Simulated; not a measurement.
# SeH4Ba2Al2Ge2, r2SCAN: a self-consistent calculation at fixed positions

Program: an electronic-structure code (development build), plane waves with its own PAW datasets. The cell is a stack of two films. It was generated, and needn't be a real material.

## Input

Lengths are in Å, energies in eV and positions fractional. Keys for the starting density, mixing and convergence are left out.

```yaml
crystal:
  lattice:
    - [4.210117, -0.024193, -0.032098]
    - [2.084106, 3.572062, -0.016151]
    - [-0.110614, -0.000407, 14.476931]
  atoms:
    - { symbol: Se, position: [0.214257, 0.079181, 0.112959] }
    - { symbol: H, position: [0.51969, 0.42316, 0.172931] }
    - { symbol: H, position: [0.874196, 0.733692, 0.059485] }
    - { symbol: Ba, position: [0.792833, 0.055842, 0.532384] }
    - { symbol: Ba, position: [0.798795, 0.049787, 0.893606] }
    - { symbol: Al, position: [0.470057, 0.730166, 0.374111] }
    - { symbol: Al, position: [0.429048, 0.750475, 0.724637] }
    - { symbol: Ge, position: [0.104398, 0.385321, 0.343545] }
    - { symbol: Ge, position: [0.143877, 0.373254, 0.698232] }
    - { symbol: H, position: [0.477081, 0.729101, 0.483573] }
    - { symbol: H, position: [0.472953, 0.702923, 0.842375] }
kpoints:
  mp_grid: { grid: [5, 5, 2], shift: [0.0, 0.0, 0.5] }
magnetization:
  spin_polarized: false
scf:
  occupations: { method: fermi_dirac }
  lower_state_search: "off"
hamiltonian:
  pseudopotentials: { kind: paw }
  xc: r2scan
basis:
  ecutwfc: 500
```

## Result

- Free energy: -27157.1369 eV per cell, -2468.8306 eV per atom (its zero depends on the PAW datasets)
- Energy extrapolated to zero smearing: -27157.0802 eV per cell
- Valence electrons: 74
- k-points at the start of the run: 25
- Spin: not polarised

Electrons near each atom are the smooth valence density's integral over a sphere (radii in Å: Se 1.40, H 0.66, Ba 1.40, Al 1.40, Ge 1.40). The spheres may overlap, only waves up to 11 Å⁻¹ are summed, and the values aren't ionic charges.

| Atom | Electrons |
|---|---|
| Se 1 | 14.60 |
| H 2 | 0.42 |
| H 3 | 0.48 |
| Ba 4 | 7.42 |
| Ba 5 | 7.38 |
| Al 6 | 2.42 |
| Al 7 | 2.38 |
| Ge 8 | 13.06 |
| Ge 9 | 13.28 |
| H 10 | 0.75 |
| H 11 | 0.72 |

Long-wave Fourier components of the smooth valence density, as its integral over the cell times exp(-iG·r), in electrons:

| h k l | d, Å | Re | Im |
|---|---|---|---|
| 0 0 1 | 14.476 | -3.44 | -0.68 |
| 0 0 2 | 7.238 | -5.46 | -4.86 |
| 0 0 3 | 4.825 | 6.33 | -14.8 |
| 1 0 0 | 3.648 | 16.9 | -18.2 |
| 0 0 4 | 3.619 | -17.3 | -2.11 |
| 1 1 0 | 3.612 | -18.0 | -6.24 |
| 0 1 0 | 3.584 | 2.49 | -19.5 |
| 1 0 -1 | 3.549 | 4.20 | -0.90 |
| 1 0 1 | 3.527 | -11.4 | -4.42 |
| 1 1 -1 | 3.515 | 16.7 | -10.8 |
| 1 1 1 | 3.493 | -5.02 | -4.76 |
| 0 1 -1 | 3.479 | 15.6 | 5.32 |
| 0 1 1 | 3.479 | 11.7 | -1.51 |
| 1 0 -2 | 3.275 | 6.03 | 11.4 |

This state isn't known to be the ground state.
